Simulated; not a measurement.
# Si4Nb4Ir4Ag5S4PCl2, a composed functional: a self-consistent calculation at fixed positions

Program: an electronic-structure code (development build), plane waves with its own PAW datasets. The cell is a stack of two films. It was generated, and needn't be a real material.

## Input

Lengths are in Å, energies in eV and positions fractional. Keys for the starting density, mixing and convergence are left out.

```yaml
crystal:
  lattice:
    - [7.012711, 0.015543, -0.042216]
    - [-0.017048, -7.608841, -0.047096]
    - [-0.058957, 0.059968, 9.529794]
  atoms:
    - { symbol: Si, position: [0.241487, 0.53193, 0.182338] }
    - { symbol: Si, position: [0.753532, 0.381047, 0.023852] }
    - { symbol: Si, position: [0.989314, 0.16325, 0.341589] }
    - { symbol: Si, position: [0.492407, 0.010686, 0.179263] }
    - { symbol: Nb, position: [0.543885, 0.352496, 0.267715] }
    - { symbol: Nb, position: [0.010747, 0.84984, 0.284323] }
    - { symbol: Nb, position: [0.685831, 0.719727, 0.076545] }
    - { symbol: Nb, position: [0.214611, 0.179889, 0.102066] }
    - { symbol: Ir, position: [0.322666, 0.804565, 0.034705] }
    - { symbol: Ir, position: [0.806981, 0.09684, 0.146421] }
    - { symbol: Ir, position: [0.937252, 0.458311, 0.223048] }
    - { symbol: Ir, position: [0.397893, 0.746049, 0.335489] }
    - { symbol: Ag, position: [0.865446, 0.488517, 0.506955] }
    - { symbol: Ag, position: [0.360091, 0.786444, 0.696601] }
    - { symbol: Ag, position: [0.842061, 0.210911, 0.837242] }
    - { symbol: Ag, position: [0.358811, 0.20651, 0.700217] }
    - { symbol: Ag, position: [0.864016, 0.766791, 0.830895] }
    - { symbol: S, position: [0.255397, 0.980388, 0.885928] }
    - { symbol: S, position: [0.728648, 0.986105, 0.645579] }
    - { symbol: P, position: [0.947671, 0.981755, 0.494953] }
    - { symbol: S, position: [0.131053, 0.205907, 0.490248] }
    - { symbol: S, position: [0.110624, 0.758782, 0.509906] }
    - { symbol: Cl, position: [0.608554, 0.464901, 0.696073] }
    - { symbol: Cl, position: [0.098339, 0.506382, 0.848572] }
kpoints:
  mp_grid: { grid: [3, 3, 2], shift: [0.0, 0.0, 0.0] }
magnetization:
  spin_polarized: false
scf:
  occupations: { method: methfessel_paxton, width: 0.0423 }
  lower_state_search: "off"
hamiltonian:
  pseudopotentials: { kind: paw }
  xc: { exchange: r2scan, correlation: pbe }
basis:
  ecutwfc: 500
```

## Result

- Free energy: -113154.6090 eV per cell, -4714.7754 eV per atom (its zero depends on the PAW datasets)
- Energy extrapolated to zero smearing: -113154.6092 eV per cell
- Valence electrons: 274
- k-points at the start of the run: 10
- Spin: not polarised

Electrons near each atom are the smooth valence density's integral over a sphere (radii in Å: Si 1.40, Nb 1.40, Ir 1.40, Ag 1.40, S 1.32, P 1.39, Cl 1.28). The spheres may overlap, only waves up to 11 Å⁻¹ are summed, and the values aren't ionic charges.

| Atom | Electrons |
|---|---|
| Si 1 | 3.78 |
| Si 2 | 3.69 |
| Si 3 | 5.16 |
| Si 4 | 3.85 |
| Nb 5 | 11.04 |
| Nb 6 | 11.53 |
| Nb 7 | 11.07 |
| Nb 8 | 11.20 |
| Ir 9 | 16.39 |
| Ir 10 | 16.19 |
| Ir 11 | 16.20 |
| Ir 12 | 15.82 |
| Ag 13 | 17.96 |
| Ag 14 | 17.95 |
| Ag 15 | 18.05 |
| Ag 16 | 17.89 |
| Ag 17 | 17.94 |
| S 18 | 5.94 |
| S 19 | 5.39 |
| P 20 | 5.76 |
| S 21 | 5.95 |
| S 22 | 5.68 |
| Cl 23 | 6.22 |
| Cl 24 | 6.20 |

Long-wave Fourier components of the smooth valence density, as its integral over the cell times exp(-iG·r), in electrons:

| h k l | d, Å | Re | Im |
|---|---|---|---|
| 0 0 1 | 9.529 | 16.5 | -6.52 |
| 0 1 0 | 7.608 | 5.73 | 13.8 |
| 1 0 0 | 7.012 | 20.3 | 7.59 |
| 0 1 -1 | 5.982 | 18.1 | -8.96 |
| 0 1 1 | 5.910 | 20.6 | 10.9 |
| 1 0 -1 | 5.681 | -4.68 | 16.4 |
| 1 0 1 | 5.615 | 3.48 | -1.57 |
| 1 -1 0 | 5.168 | -26.6 | -7.51 |
| 1 1 0 | 5.145 | 11.2 | -32.2 |
| 0 0 2 | 4.764 | -42.5 | -15.7 |
| 1 1 -1 | 4.560 | 8.01 | 15.0 |
| 1 -1 -1 | 4.544 | -6.89 | 12.4 |
| 1 -1 1 | 4.542 | 12.9 | 20.8 |
| 1 1 1 | 4.494 | -4.98 | -11.4 |

This state isn't known to be the ground state.
